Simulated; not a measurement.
# Mn2Sn2Ir2, PBE +U: a self-consistent calculation at fixed positions

Program: an electronic-structure code (development build), plane waves with its own PAW datasets. The cell is strained, with displaced atoms. It was generated, and needn't be a real material.

## Input

Lengths are in Å, energies in eV and positions fractional. Keys for the starting density, mixing and convergence are left out.

```yaml
crystal:
  lattice:
    - [-3.098852, 6.199581, 3.094556]
    - [3.106484, -0.000299, 3.102786]
    - [3.103328, 3.1006, 0.002856]
  atoms:
    - { symbol: Mn, position: [0.008166, 0.947613, 0.004918], spin: 4.5, spin_axis: [0.70742, 0.7068, 0.00065] }
    - { symbol: Mn, position: [0.489954, 0.542653, 0.97154], spin: -4.5, spin_axis: [0.70742, 0.7068, 0.00065] }
    - { symbol: Sn, position: [0.120982, 0.359265, 0.22385] }
    - { symbol: Sn, position: [0.608488, 0.864205, 0.249149] }
    - { symbol: Ir, position: [0.246555, 0.736303, 0.472319], spin: 1, spin_axis: [0.70742, 0.7068, 0.00065] }
    - { symbol: Ir, position: [0.730801, 0.209598, 0.496395], spin: -1, spin_axis: [0.70742, 0.7068, 0.00065] }
kpoints:
  mp_grid: { grid: [3, 5, 5], shift: [0.0, 0.0, 0.5] }
magnetization:
  noncollinear: true
  spin_orbit: false
scf:
  occupations: { method: fermi_dirac }
hamiltonian:
  pseudopotentials: { kind: paw }
  xc: pbe
  hubbard:
    sites: [{ species: Mn, l: d, u_eff: 1.26 }]
    projectors: all-electron-ortho-atomic
basis:
  ecutwfc: 420
```

## Result

- Free energy: -43713.5239 eV per cell, -7285.5873 eV per atom (its zero depends on the PAW datasets)
- Energy extrapolated to zero smearing: -43713.4737 eV per cell
- Valence electrons: 92
- k-points at the start of the run: 75
- Spin: spinor wavefunctions
- Total spin moment of the cell: about (0.0, 0.0, 0.0) μB

Electrons near each atom are the smooth valence density's integral over a sphere (radii in Å: Mn 1.40, Sn 1.40, Ir 1.40). The spheres may overlap, only waves up to 11 Å⁻¹ are summed, and the values aren't ionic charges. The spin moments are the program's own, under a smooth weight round each atom that overlaps its neighbours', so an atom can show some of a neighbour's spin and they needn't add up to the total.

| Atom | Electrons | Spin moment (x, y, z), μB |
|---|---|---|
| Mn 1 | 14.08 | 2.63, 2.63, 0.00 |
| Mn 2 | 14.19 | -2.57, -2.57, 0.00 |
| Sn 3 | 12.62 | 0.00, 0.00, 0.00 |
| Sn 4 | 12.65 | -0.01, -0.01, 0.00 |
| Ir 5 | 15.94 | 0.02, 0.02, 0.00 |
| Ir 6 | 15.87 | -0.06, -0.06, 0.00 |

Eigenvalues of the Hubbard occupation matrices (spin and orbital together):

- Mn 1 3d: 0.07 0.07 0.09 0.23 0.24 0.95 0.96 0.97 0.98 0.98
- Mn 2 3d: 0.08 0.08 0.09 0.25 0.26 0.94 0.95 0.97 0.97 0.97

Long-wave Fourier components of the smooth valence density, as the integral over the cell of the density times exp(-iG·r), in electrons:

| h k l | d, Å | Re | Im |
|---|---|---|---|
| 1 0 0 | 7.154 | -2.17 | -2.43 |
| 0 1 1 | 3.744 | -1.74 | 2.91 |
| 0 1 0 | 3.741 | 1.99 | 7.00 |
| 1 0 1 | 3.739 | 0.29 | -4.31 |
| 1 -1 0 | 3.583 | -1.47 | 20.3 |
| 1 1 1 | 3.583 | -3.78 | 12.8 |
| 0 0 1 | 3.579 | 1.06 | -19.1 |
| 2 0 0 | 3.577 | 2.09 | -21.4 |
| 1 -1 -1 | 3.103 | 23.8 | -4.32 |
| 2 0 1 | 3.100 | 23.9 | 3.08 |
| 1 1 0 | 3.099 | 23.5 | 3.13 |
| 2 -1 0 | 2.847 | 1.15 | -9.08 |
| 2 1 1 | 2.845 | 1.50 | 2.53 |
| 1 0 -1 | 2.843 | 3.74 | -0.43 |

This state isn't known to be the ground state.
